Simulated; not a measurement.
# Mn2Sr2Bi4Zr, revPBE: a self-consistent calculation at fixed positions

Program: an electronic-structure code (development build), plane waves with its own PAW datasets. The cell is a crystal's, with a point defect. It was generated, and needn't be a real material.

## Input

Lengths are in Å, energies in eV and positions fractional. Keys for the starting density, mixing and convergence are left out.

```yaml
crystal:
  lattice:
    - [-0.066039, 4.727707, 0.001565]
    - [4.72591, -0.066039, 0.091698]
    - [2.098387, 2.326883, -11.893397]
  atoms:
    - { symbol: Mn, position: [0.750806, 0.20917, 0.512945] }
    - { symbol: Mn, position: [0.264858, 0.798544, 0.50998] }
    - { symbol: Sr, position: [0.088315, 0.136578, 0.785989] }
    - { symbol: Sr, position: [0.921262, 0.889763, 0.230804] }
    - { symbol: Bi, position: [0.313727, 0.320541, 0.332464] }
    - { symbol: Bi, position: [0.684172, 0.663385, 0.650025] }
    - { symbol: Bi, position: [0.541193, 0.001341, 0.991557] }
    - { symbol: Bi, position: [0.021724, 0.476238, 0.998918] }
    - { symbol: Zr, position: [0.372314, 0.410517, 0.122698] }
kpoints:
  mp_grid: { grid: [4, 4, 2], shift: [0.0, 0.0, 0.0] }
magnetization:
  spin_polarized: false
scf:
  occupations: { method: fermi_dirac }
  lower_state_search: "off"
hamiltonian:
  pseudopotentials: { kind: paw }
  xc: revpbe
basis:
  ecutwfc: 420
```

## Result

- Free energy: -68716.3690 eV per cell, -7635.1521 eV per atom (its zero depends on the PAW datasets)
- Energy extrapolated to zero smearing: -68716.0936 eV per cell
- Valence electrons: 122
- k-points at the start of the run: 20
- Spin: not polarised

Electrons near each atom are the smooth valence density's integral over a sphere (radii in Å: Mn 1.40, Sr 1.40, Bi 1.40, Zr 1.40). The spheres may overlap, only waves up to 11 Å⁻¹ are summed, and the values aren't ionic charges.

| Atom | Electrons |
|---|---|
| Mn 1 | 13.94 |
| Mn 2 | 13.93 |
| Sr 3 | 8.00 |
| Sr 4 | 8.07 |
| Bi 5 | 13.05 |
| Bi 6 | 12.89 |
| Bi 7 | 13.05 |
| Bi 8 | 13.17 |
| Zr 9 | 10.58 |

Long-wave Fourier components of the smooth valence density, as its integral over the cell times exp(-iG·r), in electrons:

| h k l | d, Å | Re | Im |
|---|---|---|---|
| 0 0 1 | 11.933 | -4.67 | -6.02 |
| 0 0 2 | 5.967 | 27.2 | -11.9 |
| 0 1 0 | 4.667 | -1.16 | -7.95 |
| 1 0 0 | 4.638 | -4.01 | -5.27 |
| 1 0 1 | 4.635 | -11.5 | -1.08 |
| 0 1 1 | 4.598 | -15.0 | -1.43 |
| 0 1 -1 | 4.131 | 4.95 | -10.1 |
| 1 0 -1 | 4.066 | 17.9 | -7.26 |
| 1 0 2 | 4.061 | 6.07 | 9.19 |
| 0 1 2 | 3.993 | 16.8 | 8.99 |
| 0 0 3 | 3.978 | 5.44 | 5.60 |
| 0 1 -2 | 3.424 | -10.4 | -6.91 |
| 1 -1 0 | 3.388 | -4.29 | 6.72 |
| 1 0 -2 | 3.361 | -18.1 | -2.66 |

This state isn't known to be the ground state.
